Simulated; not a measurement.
# Si2Co2Lu, r2SCAN: a self-consistent calculation at fixed positions

Program: an electronic-structure code (development build), plane waves with its own PAW datasets. The cell is a known structure type with other elements put in, at an estimated volume. It was generated, and needn't be a real material.

## Input

Lengths are in Å, energies in eV and positions fractional. Keys for the starting density, mixing and convergence are left out.

```yaml
crystal:
  lattice:
    - [0.0, 3.95102, 0.0]
    - [3.95102, 0.0, 0.0]
    - [1.97551, 1.97551, -4.803449]
  atoms:
    - { symbol: Si, position: [0.375, 0.375, 0.25] }
    - { symbol: Si, position: [0.625, 0.625, 0.75] }
    - { symbol: Co, position: [0.75, 0.25, 0.5] }
    - { symbol: Co, position: [0.25, 0.75, 0.5] }
    - { symbol: Lu, position: [0.0, 0.0, 0.0] }
kpoints:
  mp_grid: { grid: [5, 5, 4], shift: [0.5, 0.5, 0.0] }
magnetization:
  spin_polarized: false
scf:
  occupations: { method: fermi_dirac }
  lower_state_search: "off"
hamiltonian:
  pseudopotentials: { kind: paw }
  xc: r2scan
basis:
  ecutwfc: 500
```

## Result

- Free energy: -26288.4978 eV per cell, -5257.6996 eV per atom (its zero depends on the PAW datasets)
- Energy extrapolated to zero smearing: -26288.4510 eV per cell
- Valence electrons: 67
- k-points at the start of the run: 33
- Spin: not polarised

Electrons near each atom are the smooth valence density's integral over a sphere (radii in Å: Si 1.40, Co 1.39, Lu 1.40). The spheres may overlap, only waves up to 11 Å⁻¹ are summed, and the values aren't ionic charges.

| Atom | Electrons |
|---|---|
| Si 1 | 3.80 |
| Si 2 | 3.80 |
| Co 3 | 17.03 |
| Co 4 | 17.03 |
| Lu 5 | 22.86 |

Long-wave Fourier components of the smooth valence density, as its integral over the cell times exp(-iG·r), in electrons:

| h k l | d, Å | Re | Im |
|---|---|---|---|
| 0 0 1 | 4.803 | -8.97 | 0.00 |
| 0 1 0 | 3.654 | 16.6 | 0.00 |
| 0 1 1 | 3.654 | 16.6 | 0.00 |
| 1 0 0 | 3.654 | 16.6 | 0.00 |
| 1 0 1 | 3.654 | 16.6 | 0.00 |
| 1 1 1 | 2.794 | -6.22 | 0.00 |
| 1 -1 0 | 2.794 | -6.23 | 0.00 |
| 0 1 -1 | 2.488 | 15.9 | 0.00 |
| 1 0 -1 | 2.488 | 15.9 | 0.00 |
| 0 1 2 | 2.488 | 15.9 | 0.00 |
| 1 0 2 | 2.488 | 15.9 | 0.00 |
| 1 1 0 | 2.415 | 37.0 | 0.00 |
| 1 1 2 | 2.415 | 37.0 | 0.00 |
| 1 -1 1 | 2.415 | 37.0 | 0.00 |

This state isn't known to be the ground state.
